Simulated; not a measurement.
# C8H4N2, r2SCAN: a self-consistent calculation at fixed positions

Program: an electronic-structure code (development build), plane waves with its own PAW datasets. The cell is strained, with displaced atoms. It was generated, and needn't be a real material.

## Input

Lengths are in Å, energies in eV and positions fractional. Keys for the starting density, mixing and convergence are left out.

```yaml
crystal:
  lattice:
    - [3.789083, 0.029157, -0.009281]
    - [-0.829298, 6.744449, 0.070859]
    - [-0.393808, -3.173155, 6.550497]
  atoms:
    - { symbol: C, position: [0.385526, 0.397713, 0.30708] }
    - { symbol: C, position: [0.622131, 0.593859, 0.700593] }
    - { symbol: C, position: [0.22066, 0.312582, 0.091787] }
    - { symbol: C, position: [0.760075, 0.695072, 0.913217] }
    - { symbol: C, position: [0.395807, 0.632251, 0.416482] }
    - { symbol: C, position: [0.614752, 0.367567, 0.599542] }
    - { symbol: H, position: [0.259771, 0.712987, 0.335059] }
    - { symbol: H, position: [0.744175, 0.261179, 0.650069] }
    - { symbol: C, position: [0.491558, 0.727006, 0.606804] }
    - { symbol: C, position: [0.515686, 0.269069, 0.404255] }
    - { symbol: H, position: [0.487539, 0.913397, 0.71889] }
    - { symbol: H, position: [0.509074, 0.087003, 0.287899] }
    - { symbol: "N", position: [0.139386, 0.220696, 0.925684] }
    - { symbol: "N", position: [0.868082, 0.792115, 0.089676] }
kpoints:
  mp_grid: { grid: [5, 3, 3], shift: [0.0, 0.0, 0.5] }
magnetization:
  spin_polarized: false
scf:
  occupations: { method: methfessel_paxton, width: 0.0633 }
  lower_state_search: "off"
hamiltonian:
  pseudopotentials: { kind: paw }
  xc: r2scan
basis:
  ecutwfc: 500
```

## Result

- Free energy: -2842.7045 eV per cell, -203.0503 eV per atom (its zero depends on the PAW datasets)
- Energy extrapolated to zero smearing: -2842.7045 eV per cell
- Valence electrons: 46
- k-points at the start of the run: 23
- Spin: not polarised

Electrons near each atom are the smooth valence density's integral over a sphere (radii in Å: C 1.06, H 0.66, N 1.02). The spheres may overlap, only waves up to 11 Å⁻¹ are summed, and the values aren't ionic charges.

| Atom | Electrons |
|---|---|
| C 1 | 4.55 |
| C 2 | 4.70 |
| C 3 | 5.03 |
| C 4 | 4.78 |
| C 5 | 4.85 |
| C 6 | 4.87 |
| H 7 | 0.85 |
| H 8 | 0.87 |
| C 9 | 4.74 |
| C 10 | 4.70 |
| H 11 | 0.75 |
| H 12 | 0.77 |
| N 13 | 5.39 |
| N 14 | 5.17 |

Long-wave Fourier components of the smooth valence density, as its integral over the cell times exp(-iG·r), in electrons:

| h k l | d, Å | Re | Im |
|---|---|---|---|
| 0 0 1 | 6.582 | -1.33 | 0.03 |
| 0 1 0 | 6.106 | -10.4 | -0.21 |
| 0 1 -1 | 5.905 | 9.37 | 0.49 |
| 0 1 1 | 3.750 | 2.57 | -0.37 |
| 1 0 0 | 3.738 | -9.54 | 0.24 |
| 0 1 -2 | 3.610 | -3.82 | -0.47 |
| 1 -1 0 | 3.431 | 14.1 | 0.33 |
| 1 0 -1 | 3.430 | 19.7 | 0.32 |
| 0 2 -1 | 3.373 | -8.73 | 0.51 |
| 0 0 2 | 3.291 | 3.75 | -0.51 |
| 1 -1 1 | 3.220 | 7.42 | 0.28 |
| 1 1 -1 | 3.100 | -23.8 | -0.45 |
| 1 0 1 | 3.096 | 7.66 | -0.85 |
| 0 2 0 | 3.053 | -13.7 | 0.43 |

This state isn't known to be the ground state.
